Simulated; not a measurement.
# Mn36Er3, PBEsol: a self-consistent calculation at fixed positions

Program: an electronic-structure code (development build), plane waves with its own PAW datasets. The cell is a slab in vacuum. It was generated, and needn't be a real material.

## Input

Lengths are in Å, energies in eV and positions fractional. Keys for the starting density, mixing and convergence are left out.

```yaml
crystal:
  lattice:
    - [4.895508, 0.0, 0.0]
    - [0.071832, 8.577793, 0.0]
    - [0.0, 0.0, 23.969684]
  atoms:
    - { symbol: Mn, position: [0.316129, 0.68134, 0.11376] }
    - { symbol: Mn, position: [0.84327, 0.182059, 0.303803] }
    - { symbol: Mn, position: [0.351825, 0.702148, 0.48256] }
    - { symbol: Mn, position: [0.829193, 0.81581, 0.066384] }
    - { symbol: Mn, position: [0.348694, 0.329647, 0.246914] }
    - { symbol: Mn, position: [0.846484, 0.839635, 0.429838] }
    - { symbol: Mn, position: [0.318049, 0.961403, 0.121649] }
    - { symbol: Mn, position: [0.824317, 0.467531, 0.30211] }
    - { symbol: Mn, position: [0.355407, 0.978627, 0.480142] }
    - { symbol: Mn, position: [0.831457, 0.813584, 0.166835] }
    - { symbol: Mn, position: [0.335161, 0.329985, 0.351972] }
    - { symbol: Mn, position: [0.854511, 0.835512, 0.531792] }
    - { symbol: Mn, position: [0.084026, 0.066395, 0.02612] }
    - { symbol: Mn, position: [0.573851, 0.574647, 0.208004] }
    - { symbol: Mn, position: [0.098191, 0.082587, 0.392637] }
    - { symbol: Mn, position: [0.0759, 0.556861, 0.025182] }
    - { symbol: Mn, position: [0.577509, 0.068466, 0.208794] }
    - { symbol: Mn, position: [0.104367, 0.583064, 0.393944] }
    - { symbol: Mn, position: [0.588471, 0.061045, 0.024023] }
    - { symbol: Mn, position: [0.080589, 0.571887, 0.207665] }
    - { symbol: Mn, position: [0.588113, 0.077541, 0.393958] }
    - { symbol: Mn, position: [0.573127, 0.57451, 0.022551] }
    - { symbol: Mn, position: [0.093682, 0.077054, 0.206037] }
    - { symbol: Mn, position: [0.582285, 0.579012, 0.39369] }
    - { symbol: Mn, position: [0.845474, 0.101114, 0.115794] }
    - { symbol: Mn, position: [0.33803, 0.614478, 0.300515] }
    - { symbol: Mn, position: [0.834682, 0.124248, 0.48109] }
    - { symbol: Mn, position: [0.830692, 0.31266, 0.039223] }
    - { symbol: Mn, position: [0.342372, 0.828999, 0.220507] }
    - { symbol: Mn, position: [0.838449, 0.331549, 0.401485] }
    - { symbol: Mn, position: [0.823059, 0.549499, 0.11716] }
    - { symbol: Mn, position: [0.337395, 0.050328, 0.300174] }
    - { symbol: Mn, position: [0.849121, 0.558465, 0.483877] }
    - { symbol: Mn, position: [0.315564, 0.819429, 0.013459] }
    - { symbol: Mn, position: [0.835683, 0.313607, 0.198506] }
    - { symbol: Mn, position: [0.343016, 0.836783, 0.382775] }
    - { symbol: Er, position: [0.338635, 0.317939, 0.119382] }
    - { symbol: Er, position: [0.824019, 0.829103, 0.302152] }
    - { symbol: Er, position: [0.347033, 0.323408, 0.480479] }
kpoints:
  mp_grid: { grid: [4, 2, 1], shift: [0.0, 0.5, 0.0] }
magnetization:
  spin_polarized: false
scf:
  occupations: { method: fermi_dirac }
  lower_state_search: "off"
hamiltonian:
  pseudopotentials: { kind: paw }
  xc: pbesol
basis:
  ecutwfc: 420
```

## Result

- Free energy: -175161.6515 eV per cell, -4491.3244 eV per atom (its zero depends on the PAW datasets)
- Energy extrapolated to zero smearing: -175159.5326 eV per cell
- Valence electrons: 606
- k-points at the start of the run: 4
- Spin: not polarised

Electrons near each atom are the smooth valence density's integral over a sphere (radii in Å: Mn 1.40, Er 1.40). The spheres may overlap, only waves up to 11 Å⁻¹ are summed, and the values aren't ionic charges.

| Atom | Electrons |
|---|---|
| Mn 1 | 14.50 |
| Mn 2 | 14.48 |
| Mn 3 | 14.36 |
| Mn 4 | 14.50 |
| Mn 5 | 14.51 |
| Mn 6 | 14.55 |
| Mn 7 | 14.54 |
| Mn 8 | 14.44 |
| Mn 9 | 14.44 |
| Mn 10 | 14.54 |
| Mn 11 | 14.51 |
| Mn 12 | 14.07 |
| Mn 13 | 14.59 |
| Mn 14 | 14.83 |
| Mn 15 | 14.93 |
| Mn 16 | 14.52 |
| Mn 17 | 14.86 |
| Mn 18 | 14.81 |
| Mn 19 | 14.50 |
| Mn 20 | 14.77 |
| Mn 21 | 14.95 |
| Mn 22 | 14.49 |
| Mn 23 | 14.89 |
| Mn 24 | 14.83 |
| Mn 25 | 14.66 |
| Mn 26 | 14.59 |
| Mn 27 | 14.43 |
| Mn 28 | 14.47 |
| Mn 29 | 14.70 |
| Mn 30 | 14.71 |
| Mn 31 | 14.65 |
| Mn 32 | 14.64 |
| Mn 33 | 14.33 |
| Mn 34 | 14.44 |
| Mn 35 | 14.65 |
| Mn 36 | 14.76 |
| Er 37 | 20.00 |
| Er 38 | 20.00 |
| Er 39 | 20.00 |

Long-wave Fourier components of the smooth valence density, as its integral over the cell times exp(-iG·r), in electrons:

| h k l | d, Å | Re | Im |
|---|---|---|---|
| 0 0 1 | 23.970 | -20.9 | -347 |
| 0 0 2 | 11.985 | 54.8 | -2.63 |
| 0 1 0 | 8.578 | 14.4 | 17.8 |
| 0 1 1 | 8.076 | -5.94 | 2.07 |
| 0 1 -1 | 8.076 | 0.48 | 4.45 |
| 0 0 3 | 7.990 | -16.1 | -109 |
| 0 1 2 | 6.975 | 23.2 | 17.0 |
| 0 1 -2 | 6.975 | 0.37 | 24.7 |
| 0 0 4 | 5.992 | 45.8 | 2.23 |
| 0 1 3 | 5.846 | -3.14 | -7.59 |
| 0 1 -3 | 5.846 | -6.92 | -1.63 |
| 0 1 4 | 4.912 | 9.37 | 7.60 |
| 0 1 -4 | 4.912 | -2.23 | 7.32 |
| 1 0 0 | 4.895 | -0.04 | 3.86 |

This state isn't known to be the ground state.
